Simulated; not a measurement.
# F6YCs2Na, a composed functional: a self-consistent calculation at fixed positions

Program: an electronic-structure code (development build), plane waves with its own PAW datasets. The cell matches entry 1539464 of the Crystallography Open Database, at 0.990 times its volume per atom.

## Input

Lengths are in Å, energies in eV and positions fractional. Keys for the starting density, mixing and convergence are left out.

```yaml
crystal:
  lattice:
    - [0.0, 4.522803, 4.522803]
    - [4.522803, 0.0, 4.522803]
    - [4.522803, 4.522803, 0.0]
  atoms:
    - { symbol: F, position: [0.75, 0.25, 0.25] }
    - { symbol: F, position: [0.25, 0.75, 0.25] }
    - { symbol: F, position: [0.25, 0.75, 0.75] }
    - { symbol: F, position: [0.75, 0.25, 0.75] }
    - { symbol: F, position: [0.25, 0.25, 0.75] }
    - { symbol: F, position: [0.75, 0.75, 0.25] }
    - { symbol: "Y", position: [0.0, 0.0, 0.0] }
    - { symbol: Cs, position: [0.25, 0.25, 0.25] }
    - { symbol: Cs, position: [0.75, 0.75, 0.75] }
    - { symbol: Na, position: [0.5, 0.5, 0.5] }
kpoints:
  mp_grid: { grid: [2, 2, 2], shift: [0, 0, 0] }
magnetization:
  spin_polarized: false
scf:
  occupations: { method: fermi_dirac }
hamiltonian:
  pseudopotentials: { kind: paw }
  xc:
    exchange: pbe
    correlation: pbe
    exx: { coeff: 0.111, omega: 0.274 }
basis:
  ecutwfc: 420
```

## Result

The hybrid ran on the mesh above. Its free energy and density were then corrected to a 4×4×4 mesh, by adding the change that a PBE run showed between the two meshes.

- Free energy: -21548.1833 eV per cell, -2154.8183 eV per atom (its zero depends on the PAW datasets)
- Valence electrons: 80
- k-points at the start of the run: 3
- Spin: not polarised

Electrons near each atom are the smooth valence density's integral over a sphere (radii in Å: F 0.96, Y 1.40, Cs 1.40, Na 1.40). The spheres may overlap, only waves up to 11 Å⁻¹ are summed, and the values aren't ionic charges.

| Atom | Electrons |
|---|---|
| F 1 | 6.72 |
| F 2 | 6.72 |
| F 3 | 6.72 |
| F 4 | 6.72 |
| F 5 | 6.72 |
| F 6 | 6.72 |
| Y 7 | 8.83 |
| Cs 8 | 6.71 |
| Cs 9 | 6.71 |
| Na 10 | 8.48 |

Long-wave Fourier components of the smooth valence density, as its integral over the cell times exp(-iG·r), in electrons:

| h k l | d, Å | Re | Im |
|---|---|---|---|
| 0 0 1 | 5.223 | 0.08 | 0.00 |
| 0 1 0 | 5.223 | 0.08 | 0.00 |
| 1 0 0 | 5.223 | 0.08 | 0.00 |
| 1 1 1 | 5.223 | 0.08 | 0.00 |
| 0 1 1 | 4.523 | 17.2 | 0.00 |
| 1 0 1 | 4.523 | 17.2 | 0.00 |
| 1 1 0 | 4.523 | 17.2 | 0.00 |
| 0 1 -1 | 3.198 | 7.72 | 0.00 |
| 1 0 -1 | 3.198 | 7.72 | 0.00 |
| 1 1 2 | 3.198 | 7.72 | 0.00 |
| 1 -1 0 | 3.198 | 7.72 | 0.00 |
| 1 2 1 | 3.198 | 7.72 | 0.00 |
| 2 1 1 | 3.198 | 7.72 | 0.00 |
| 0 1 2 | 2.727 | -1.71 | 0.00 |

This state isn't known to be the ground state.
